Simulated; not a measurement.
# Ir3Ba3O9, PBE: a self-consistent calculation at fixed positions

Program: an electronic-structure code (development build), plane waves with its own PAW datasets. The cell is a slab in vacuum. It was generated, and needn't be a real material.

## Input

Lengths are in Å, energies in eV and positions fractional. Keys for the starting density, mixing and convergence are left out.

```yaml
crystal:
  lattice:
    - [4.188996, 0.0, 0.0]
    - [0.041249, -4.083664, 0.0]
    - [0.0, 0.0, 22.296822]
  atoms:
    - { symbol: Ir, position: [0.025079, 0.005053, 0.044745] }
    - { symbol: Ir, position: [0.953412, 0.081298, 0.241439] }
    - { symbol: Ir, position: [0.944704, 0.099802, 0.416801] }
    - { symbol: Ba, position: [0.455085, 0.550895, 0.140182] }
    - { symbol: Ba, position: [0.461994, 0.575587, 0.33406] }
    - { symbol: Ba, position: [0.376649, 0.629824, 0.515041] }
    - { symbol: O, position: [0.471504, 0.999575, 0.045986] }
    - { symbol: O, position: [0.500586, 0.037857, 0.232585] }
    - { symbol: O, position: [0.419211, 0.080599, 0.418482] }
    - { symbol: O, position: [0.984123, 0.04127, 0.134575] }
    - { symbol: O, position: [0.924019, 0.091241, 0.327248] }
    - { symbol: O, position: [0.917666, 0.146532, 0.526383] }
    - { symbol: O, position: [0.987314, 0.518725, 0.050135] }
    - { symbol: O, position: [0.958229, 0.599123, 0.23317] }
    - { symbol: O, position: [0.935357, 0.618837, 0.425625] }
kpoints:
  mp_grid: { grid: [4, 5, 1], shift: [0.0, 0.5, 0.0] }
magnetization:
  spin_polarized: false
scf:
  occupations: { method: fermi_dirac }
  lower_state_search: "off"
hamiltonian:
  pseudopotentials: { kind: paw }
  xc: pbe
basis:
  ecutwfc: 420
```

## Result

- Free energy: -58757.7304 eV per cell, -3917.1820 eV per atom (its zero depends on the PAW datasets)
- Energy extrapolated to zero smearing: -58757.5198 eV per cell
- Valence electrons: 135
- k-points at the start of the run: 11
- Spin: not polarised

Electrons near each atom are the smooth valence density's integral over a sphere (radii in Å: Ir 1.40, Ba 1.40, O 0.95). The spheres may overlap, only waves up to 11 Å⁻¹ are summed, and the values aren't ionic charges.

| Atom | Electrons |
|---|---|
| Ir 1 | 16.03 |
| Ir 2 | 16.19 |
| Ir 3 | 16.07 |
| Ba 4 | 7.37 |
| Ba 5 | 7.39 |
| Ba 6 | 7.35 |
| O 7 | 5.61 |
| O 8 | 5.65 |
| O 9 | 5.65 |
| O 10 | 5.58 |
| O 11 | 5.74 |
| O 12 | 5.46 |
| O 13 | 5.59 |
| O 14 | 5.64 |
| O 15 | 5.66 |

Long-wave Fourier components of the smooth valence density, as its integral over the cell times exp(-iG·r), in electrons:

| h k l | d, Å | Re | Im |
|---|---|---|---|
| 0 0 1 | 22.297 | -8.49 | -74.7 |
| 0 0 2 | 11.148 | 14.9 | -1.38 |
| 0 0 3 | 7.432 | -1.16 | -22.8 |
| 0 0 4 | 5.574 | 16.3 | -6.11 |
| 0 0 5 | 4.459 | 11.4 | -31.8 |
| 1 0 0 | 4.189 | 36.0 | 5.23 |
| 1 0 1 | 4.117 | 7.86 | -25.0 |
| 1 0 -1 | 4.117 | -4.38 | 14.6 |
| 0 1 0 | 4.084 | 33.6 | -10.6 |
| 0 1 1 | 4.017 | -2.98 | -13.6 |
| 0 1 -1 | 4.017 | 11.1 | 25.5 |
| 1 0 2 | 3.921 | 0.47 | -6.05 |
| 1 0 -2 | 3.921 | 10.9 | -6.64 |
| 0 1 2 | 3.834 | 8.76 | 2.12 |

This state isn't known to be the ground state.
